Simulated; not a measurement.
# Mn2W2O8, PBE: a self-consistent calculation at fixed positions

Program: an electronic-structure code (development build), plane waves with its own PAW datasets. The cell is strained, with displaced atoms. It was generated, and needn't be a real material.

## Input

Lengths are in Å, energies in eV and positions fractional. Keys for the starting density, mixing and convergence are left out.

```yaml
crystal:
  lattice:
    - [4.960509, -0.058951, 0.062347]
    - [-0.070348, 5.60617, -0.151529]
    - [-0.037635, -0.130194, 4.911777]
  atoms:
    - { symbol: Mn, position: [0.496083, 0.690013, 0.252534] }
    - { symbol: Mn, position: [0.495317, 0.317044, 0.748644] }
    - { symbol: W, position: [0.989357, 0.175181, 0.252093] }
    - { symbol: W, position: [0.998717, 0.815352, 0.751253] }
    - { symbol: O, position: [0.214154, 0.100752, 0.938558] }
    - { symbol: O, position: [0.801629, 0.110581, 0.559746] }
    - { symbol: O, position: [0.789919, 0.900563, 0.05468] }
    - { symbol: O, position: [0.210175, 0.892316, 0.444443] }
    - { symbol: O, position: [0.249995, 0.376307, 0.383874] }
    - { symbol: O, position: [0.751537, 0.373481, 0.096396] }
    - { symbol: O, position: [0.754361, 0.616608, 0.605929] }
    - { symbol: O, position: [0.250096, 0.619151, 0.891126] }
kpoints:
  mp_grid: { grid: [4, 3, 4], shift: [0.5, 0.0, 0.0] }
magnetization:
  spin_polarized: false
scf:
  occupations: { method: fermi_dirac }
  lower_state_search: "off"
hamiltonian:
  pseudopotentials: { kind: paw }
  xc: pbe
basis:
  ecutwfc: 420
```

## Result

- Free energy: -33104.8489 eV per cell, -2758.7374 eV per atom (its zero depends on the PAW datasets)
- Energy extrapolated to zero smearing: -33104.6047 eV per cell
- Valence electrons: 106
- k-points at the start of the run: 24
- Spin: not polarised

Electrons near each atom are the smooth valence density's integral over a sphere (radii in Å: Mn 1.40, W 1.40, O 0.95). The spheres may overlap, only waves up to 11 Å⁻¹ are summed, and the values aren't ionic charges.

| Atom | Electrons |
|---|---|
| Mn 1 | 14.23 |
| Mn 2 | 14.26 |
| W 3 | 13.75 |
| W 4 | 13.78 |
| O 5 | 5.78 |
| O 6 | 5.82 |
| O 7 | 5.85 |
| O 8 | 5.77 |
| O 9 | 5.75 |
| O 10 | 5.71 |
| O 11 | 5.79 |
| O 12 | 5.71 |

Long-wave Fourier components of the smooth valence density, as its integral over the cell times exp(-iG·r), in electrons:

| h k l | d, Å | Re | Im |
|---|---|---|---|
| 0 1 0 | 5.599 | 0.77 | 0.00 |
| 1 0 0 | 4.960 | 1.28 | -0.12 |
| 0 0 1 | 4.907 | 0.01 | 0.42 |
| 0 1 -1 | 3.792 | -0.85 | 0.75 |
| 1 -1 0 | 3.759 | 19.4 | 0.48 |
| 1 1 0 | 3.668 | 20.9 | 0.29 |
| 0 1 1 | 3.596 | 1.63 | -1.12 |
| 1 0 1 | 3.495 | -0.06 | 0.46 |
| 1 0 -1 | 3.481 | -0.49 | -0.02 |
| 1 -1 1 | 3.041 | 31.8 | 0.83 |
| 1 1 -1 | 2.984 | 29.6 | 1.35 |
| 1 -1 -1 | 2.929 | -31.1 | -0.79 |
| 1 1 1 | 2.894 | -29.9 | 0.18 |
| 0 2 0 | 2.800 | -17.2 | 0.09 |

This state isn't known to be the ground state.
